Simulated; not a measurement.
# As2Si2Na2, a composed functional: a self-consistent calculation at fixed positions

Program: an electronic-structure code (development build), plane waves with its own PAW datasets. The cell is a known structure type with other elements put in, at an estimated volume. It was generated, and needn't be a real material.

## Input

Lengths are in Å, energies in eV and positions fractional. Keys for the starting density, mixing and convergence are left out.

```yaml
crystal:
  lattice:
    - [4.318795, 0.0, 0.0]
    - [0.0, 4.318795, 0.0]
    - [0.0, 0.0, 7.706986]
  atoms:
    - { symbol: As, position: [0.75, 0.25, 0.0] }
    - { symbol: As, position: [0.25, 0.75, 0.0] }
    - { symbol: Si, position: [0.25, 0.25, 0.223] }
    - { symbol: Si, position: [0.75, 0.75, 0.777] }
    - { symbol: Na, position: [0.25, 0.25, 0.622] }
    - { symbol: Na, position: [0.75, 0.75, 0.378] }
kpoints:
  mp_grid: { grid: [4, 4, 3], shift: [0.0, 0.0, 0.0] }
magnetization:
  spin_polarized: false
scf:
  occupations: { method: methfessel_paxton, width: 0.1853 }
  lower_state_search: "off"
hamiltonian:
  pseudopotentials: { kind: paw }
  xc: { exchange: r2scan, correlation: pbesol }
basis:
  ecutwfc: 500
```

## Result

- Free energy: -14001.9974 eV per cell, -2333.6662 eV per atom (its zero depends on the PAW datasets)
- Energy extrapolated to zero smearing: -14001.9973 eV per cell
- Valence electrons: 56
- k-points at the start of the run: 12
- Spin: not polarised

Electrons near each atom are the smooth valence density's integral over a sphere (radii in Å: As 1.40, Si 1.40, Na 1.40). The spheres may overlap, only waves up to 11 Å⁻¹ are summed, and the values aren't ionic charges.

| Atom | Electrons |
|---|---|
| As 1 | 13.88 |
| As 2 | 13.88 |
| Si 3 | 2.99 |
| Si 4 | 2.99 |
| Na 5 | 8.20 |
| Na 6 | 8.20 |

Long-wave Fourier components of the smooth valence density, as its integral over the cell times exp(-iG·r), in electrons:

| h k l | d, Å | Re | Im |
|---|---|---|---|
| 0 0 1 | 7.707 | 17.0 | 0.00 |
| 0 0 2 | 3.853 | 19.9 | 0.00 |
| 0 1 1 | 3.768 | 6.47 | 0.00 |
| 0 1 -1 | 3.768 | -6.47 | 0.00 |
| 1 0 1 | 3.768 | 6.47 | 0.00 |
| 1 0 -1 | 3.768 | -6.47 | 0.00 |
| 1 1 0 | 3.054 | 4.82 | 0.00 |
| 1 -1 0 | 3.054 | -4.82 | 0.00 |
| 0 1 2 | 2.875 | -13.5 | 0.00 |
| 0 1 -2 | 2.875 | 13.5 | 0.00 |
| 1 0 2 | 2.875 | -13.5 | 0.00 |
| 1 0 -2 | 2.875 | 13.5 | 0.00 |
| 1 1 1 | 2.839 | 28.5 | 0.00 |
| 1 1 -1 | 2.839 | 28.5 | 0.00 |

This state isn't known to be the ground state.
